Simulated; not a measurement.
# Cd2Cl2O2H2SnLiMgPd, r2SCAN: a self-consistent calculation at fixed positions

Program: an electronic-structure code (development build), plane waves with its own PAW datasets. The cell is a stack of two films. It was generated, and needn't be a real material.

## Input

Lengths are in Å, energies in eV and positions fractional. Keys for the starting density, mixing and convergence are left out.

```yaml
crystal:
  lattice:
    - [4.161352, 0.064381, -0.004974]
    - [0.131044, 8.473291, -0.014272]
    - [-0.007507, -0.010582, 5.867226]
  atoms:
    - { symbol: Cd, position: [0.080691, 0.349036, 0.278517] }
    - { symbol: Cd, position: [0.592771, 0.843777, 0.096073] }
    - { symbol: Cl, position: [0.068649, 0.676082, 0.269517] }
    - { symbol: Cl, position: [0.569035, 0.185292, 0.095058] }
    - { symbol: O, position: [0.572121, 0.450897, 0.460235] }
    - { symbol: O, position: [0.583228, 0.944015, 0.469176] }
    - { symbol: H, position: [0.575277, 0.340027, 0.469872] }
    - { symbol: H, position: [0.606161, 0.8441, 0.46561] }
    - { symbol: Sn, position: [0.677312, 0.224353, 0.770754] }
    - { symbol: Li, position: [0.187089, 0.976942, 0.768333] }
    - { symbol: Mg, position: [0.666688, 0.721385, 0.772498] }
    - { symbol: Pd, position: [0.181837, 0.465317, 0.781065] }
kpoints:
  mp_grid: { grid: [4, 2, 3], shift: [0.0, 0.0, 0.5] }
magnetization:
  spin_polarized: false
scf:
  occupations: { method: fermi_dirac }
  lower_state_search: "off"
hamiltonian:
  pseudopotentials: { kind: paw }
  xc: r2scan
total_charge: 1
basis:
  ecutwfc: 500
```

## Result

- Free energy: -35031.6081 eV per cell, -2919.3007 eV per atom (its zero depends on the PAW datasets)
- Energy extrapolated to zero smearing: -35031.5631 eV per cell
- Valence electrons: 112
- k-points at the start of the run: 14
- Spin: not polarised

Electrons near each atom are the smooth valence density's integral over a sphere (radii in Å: Cd 1.40, Cl 1.28, O 0.95, H 0.66, Sn 1.40, Li 1.40, Mg 1.40, Pd 1.40). The spheres may overlap, only waves up to 11 Å⁻¹ are summed, and the values aren't ionic charges.

| Atom | Electrons |
|---|---|
| Cd 1 | 18.47 |
| Cd 2 | 18.82 |
| Cl 3 | 6.17 |
| Cl 4 | 6.60 |
| O 5 | 5.77 |
| O 6 | 5.89 |
| H 7 | 1.19 |
| H 8 | 1.46 |
| Sn 9 | 12.63 |
| Li 10 | 2.45 |
| Mg 11 | 9.03 |
| Pd 12 | 17.08 |

Long-wave Fourier components of the smooth valence density, as its integral over the cell times exp(-iG·r), in electrons:

| h k l | d, Å | Re | Im |
|---|---|---|---|
| 0 1 0 | 8.470 | -14.4 | -6.22 |
| 0 0 1 | 5.867 | 9.02 | -0.91 |
| 0 1 -1 | 4.831 | 6.57 | 14.5 |
| 0 1 1 | 4.815 | 10.8 | 2.32 |
| 0 2 0 | 4.235 | -11.9 | 31.0 |
| 1 0 0 | 4.160 | -11.5 | 7.82 |
| 1 1 0 | 3.780 | -33.3 | 6.52 |
| 1 -1 0 | 3.689 | -12.4 | 35.9 |
| 0 2 -1 | 3.440 | -29.8 | -7.81 |
| 0 2 1 | 3.428 | 4.49 | 8.14 |
| 1 0 -1 | 3.397 | -3.26 | 10.8 |
| 1 0 1 | 3.390 | -9.63 | -2.94 |
| 1 1 -1 | 3.183 | 1.72 | -13.9 |
| 1 1 1 | 3.172 | -20.7 | 15.1 |

This state isn't known to be the ground state.
